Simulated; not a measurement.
# Ba3Y2S7, r2SCAN: a self-consistent calculation at fixed positions

Program: an electronic-structure code (development build), plane waves with its own PAW datasets. The cell is disordered. It was generated, and needn't be a real material.

## Input

Lengths are in Å, energies in eV and positions fractional. Keys for the starting density, mixing and convergence are left out.

```yaml
crystal:
  lattice:
    - [7.953736, 0.585213, -0.22962]
    - [-0.110104, 6.548576, 1.148879]
    - [0.851925, -0.260986, 6.532932]
  atoms:
    - { symbol: Ba, position: [0.1509, 0.221587, 0.444367] }
    - { symbol: Ba, position: [0.823633, 0.130148, 0.004009] }
    - { symbol: Ba, position: [0.242243, 0.752898, 0.165521] }
    - { symbol: "Y", position: [0.062928, 0.699352, 0.691761] }
    - { symbol: "Y", position: [0.645438, 0.648623, 0.887797] }
    - { symbol: S, position: [0.878191, 0.509553, 0.228744] }
    - { symbol: S, position: [0.761125, 0.766929, 0.445081] }
    - { symbol: S, position: [0.605369, 0.260326, 0.631686] }
    - { symbol: S, position: [0.542111, 0.033845, 0.37291] }
    - { symbol: S, position: [0.340821, 0.364258, 0.854592] }
    - { symbol: S, position: [0.571346, 0.524857, 0.33957] }
    - { symbol: S, position: [0.393526, 0.008681, 0.761963] }
kpoints:
  mp_grid: { grid: [3, 3, 3], shift: [0.5, 0.5, 0.0] }
magnetization:
  spin_polarized: false
scf:
  occupations: { method: cold, width: 0.0251 }
  lower_state_search: "off"
hamiltonian:
  pseudopotentials: { kind: paw }
  xc: r2scan
basis:
  ecutwfc: 500
```

## Result

- Free energy: -31956.7344 eV per cell, -2663.0612 eV per atom (its zero depends on the PAW datasets)
- Energy extrapolated to zero smearing: -31956.7347 eV per cell
- Valence electrons: 94
- k-points at the start of the run: 14
- Spin: not polarised

Electrons near each atom are the smooth valence density's integral over a sphere (radii in Å: Ba 1.40, Y 1.40, S 1.32). The spheres may overlap, only waves up to 11 Å⁻¹ are summed, and the values aren't ionic charges.

| Atom | Electrons |
|---|---|
| Ba 1 | 7.36 |
| Ba 2 | 7.36 |
| Ba 3 | 7.39 |
| Y 4 | 8.75 |
| Y 5 | 8.69 |
| S 6 | 5.29 |
| S 7 | 5.21 |
| S 8 | 5.20 |
| S 9 | 5.19 |
| S 10 | 5.16 |
| S 11 | 5.24 |
| S 12 | 5.25 |

Long-wave Fourier components of the smooth valence density, as its integral over the cell times exp(-iG·r), in electrons:

| h k l | d, Å | Re | Im |
|---|---|---|---|
| 1 0 0 | 7.935 | -5.34 | 4.52 |
| 0 1 0 | 6.588 | -4.77 | 6.24 |
| 0 0 1 | 6.510 | -2.33 | 2.99 |
| 1 0 1 | 5.276 | 1.75 | 0.53 |
| 1 1 0 | 5.168 | -3.64 | 0.30 |
| 1 -1 0 | 4.975 | -0.51 | -7.71 |
| 0 1 1 | 4.953 | -2.57 | 4.54 |
| 1 0 -1 | 4.821 | -3.37 | 5.51 |
| 1 1 1 | 4.401 | 2.12 | -5.69 |
| 0 1 -1 | 4.364 | -2.15 | 2.33 |
| 1 -1 -1 | 4.027 | -8.03 | 3.78 |
| 2 0 0 | 3.967 | -4.51 | -9.10 |
| 1 -1 1 | 3.883 | 4.47 | 9.21 |
| 1 1 -1 | 3.767 | 17.7 | -1.19 |

This state isn't known to be the ground state.
